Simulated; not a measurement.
# CeNi5, PBE +U: a self-consistent calculation at fixed positions

Program: an electronic-structure code (development build), plane waves with its own PAW datasets. The cell matches entry 1524202 of the Crystallography Open Database, at 1.012 times its volume per atom.

## Input

Lengths are in Å, energies in eV and positions fractional. Keys for the starting density, mixing and convergence are left out.

```yaml
crystal:
  lattice:
    - [4.89769699, 0.0, 0.0]
    - [-2.44884849, 4.24153207, 0.0]
    - [0.0, 0.0, 4.00930555]
  atoms:
    - { symbol: Ce, position: [0.0, 0.0, 0.0], spin: 0.05 }
    - { symbol: Ni, position: [0.3333, 0.6667, 0.0], spin: -2.95 }
    - { symbol: Ni, position: [0.6666, 0.3333, 0.0], spin: 2.95 }
    - { symbol: Ni, position: [0.5, 0.0, 0.5], spin: -2.95 }
    - { symbol: Ni, position: [0.5, 0.5, 0.5], spin: 2.95 }
    - { symbol: Ni, position: [0.0, 0.5, 0.5], spin: -2.95 }
kpoints:
  mp_grid: { grid: [4, 4, 5], shift: [0.0, 0.0, 0.0] }
magnetization:
  spin_polarized: true
scf:
  occupations: { method: cold, width: 0.1836 }
  lower_state_search: "off"
hamiltonian:
  pseudopotentials: { kind: paw }
  xc: pbe
  hubbard:
    projectors: all-electron-ortho-atomic
    sites:
      - { species: Ce, l: f, u_eff: 4.79 }
      - { species: Ni, l: d, u_eff: 2.95 }
basis:
  ecutwfc: 420
```

## Result

- Free energy: -35767.9175 eV per cell, -5961.3196 eV per atom (its zero depends on the PAW datasets)
- Valence electrons: 102
- Spin: collinear
- Total spin moment of the cell: about -0.8 μB

Electrons near each atom are the smooth valence density's integral over a sphere (radii in Å: Ce 1.40, Ni 1.38). The spheres may overlap, only waves up to 11 Å⁻¹ are summed, and the values aren't ionic charges. The spin moments are the program's own, from other spheres that don't overlap.

| Atom | Electrons | Spin moment, μB |
|---|---|---|
| Ce 1 | 9.41 | 1.03 |
| Ni 2 | 17.99 | -0.21 |
| Ni 3 | 17.99 | -0.21 |
| Ni 4 | 17.92 | -0.58 |
| Ni 5 | 17.92 | -0.58 |
| Ni 6 | 17.91 | -0.58 |

Long-wave Fourier components of the smooth valence density, as its integral over the cell times exp(-iG·r), in electrons:

| h k l | d, Å | Re | Im |
|---|---|---|---|
| 0 1 0 | 4.242 | -23.9 | 0.00 |
| 1 0 0 | 4.242 | -23.9 | 0.00 |
| 1 -1 0 | 4.242 | -23.9 | 0.00 |
| 0 0 1 | 4.009 | -8.37 | 0.00 |
| 0 1 1 | 2.914 | 4.34 | 0.00 |
| 0 1 -1 | 2.914 | 4.34 | 0.00 |
| 1 0 1 | 2.914 | 4.33 | 0.00 |
| 1 0 -1 | 2.914 | 4.33 | 0.00 |
| 1 -1 1 | 2.914 | 4.34 | 0.00 |
| 1 -1 -1 | 2.914 | 4.34 | 0.00 |
| 1 1 0 | 2.449 | 15.1 | 0.01 |
| 1 -2 0 | 2.449 | 15.1 | 0.01 |
| 2 -1 0 | 2.449 | 15.1 | 0.02 |
| 0 2 0 | 2.121 | 23.8 | 0.00 |

This state isn't known to be the ground state. An open f shell has many self-consistent states, and a run often ends in a higher one.
